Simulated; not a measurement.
# Y3Mg3Ag3, PBE: a self-consistent calculation at fixed positions

Program: an electronic-structure code (development build), plane waves with its own PAW datasets. The cell is a crystal's, with a point defect. It was generated, and needn't be a real material.

## Input

Lengths are in Å, energies in eV and positions fractional. Keys for the starting density, mixing and convergence are left out.

```yaml
crystal:
  lattice:
    - [3.882929, 6.769472, 0.047303]
    - [-3.903356, 6.781265, 0.023854]
    - [0.012665, 0.02219, 4.231747]
  atoms:
    - { symbol: "Y", position: [0.582639, 0.377419, 0.425959] }
    - { symbol: "Y", position: [0.434169, 0.974419, 0.477534] }
    - { symbol: "Y", position: [0.025289, 0.555654, 0.532444] }
    - { symbol: Mg, position: [0.363502, 0.302349, 0.99837] }
    - { symbol: Ag, position: [0.664595, 0.662763, 0.005976] }
    - { symbol: Ag, position: [0.006438, 0.999927, 0.502963] }
    - { symbol: Mg, position: [0.24523, 0.771807, 0.028248] }
    - { symbol: Mg, position: [0.715107, 0.072996, 0.077502] }
    - { symbol: Ag, position: [0.016132, 0.251194, 0.950609] }
kpoints:
  mp_grid: { grid: [3, 3, 4], shift: [0.5, 0.5, 0.5] }
magnetization:
  spin_polarized: false
scf:
  occupations: { method: fermi_dirac }
  lower_state_search: "off"
hamiltonian:
  pseudopotentials: { kind: paw }
  xc: pbe
basis:
  ecutwfc: 420
```

## Result

- Free energy: -40088.5670 eV per cell, -4454.2852 eV per atom (its zero depends on the PAW datasets)
- Energy extrapolated to zero smearing: -40088.4230 eV per cell
- Valence electrons: 120
- k-points at the start of the run: 18
- Spin: not polarised

Electrons near each atom are the smooth valence density's integral over a sphere (radii in Å: Y 1.40, Mg 1.40, Ag 1.40). The spheres may overlap, only waves up to 11 Å⁻¹ are summed, and the values aren't ionic charges.

| Atom | Electrons |
|---|---|
| Y 1 | 8.91 |
| Y 2 | 8.78 |
| Y 3 | 8.72 |
| Mg 4 | 9.23 |
| Ag 5 | 18.06 |
| Ag 6 | 18.10 |
| Mg 7 | 8.92 |
| Mg 8 | 9.16 |
| Ag 9 | 18.02 |

Long-wave Fourier components of the smooth valence density, as the integral over the cell of the density times exp(-iG·r), in electrons:

| h k l | d, Å | Re | Im |
|---|---|---|---|
| 1 1 0 | 6.775 | 7.19 | -15.8 |
| 0 1 0 | 6.760 | 8.54 | -8.08 |
| 1 0 0 | 6.742 | 10.7 | 4.77 |
| 0 0 1 | 4.231 | 17.4 | -3.65 |
| 1 2 0 | 3.912 | 25.6 | 2.07 |
| 2 1 0 | 3.902 | 17.6 | -12.6 |
| 1 -1 0 | 3.893 | 14.3 | 6.37 |
| 1 1 1 | 3.606 | -5.11 | -19.3 |
| 1 0 1 | 3.601 | -5.38 | 15.5 |
| 0 1 1 | 3.587 | -11.0 | -6.37 |
| 0 1 -1 | 3.587 | -15.7 | -0.39 |
| 1 1 -1 | 3.572 | -18.7 | -8.72 |
| 1 0 -1 | 3.567 | -14.1 | -4.70 |
| 2 2 0 | 3.388 | 0.17 | 11.8 |

This state isn't known to be the ground state.
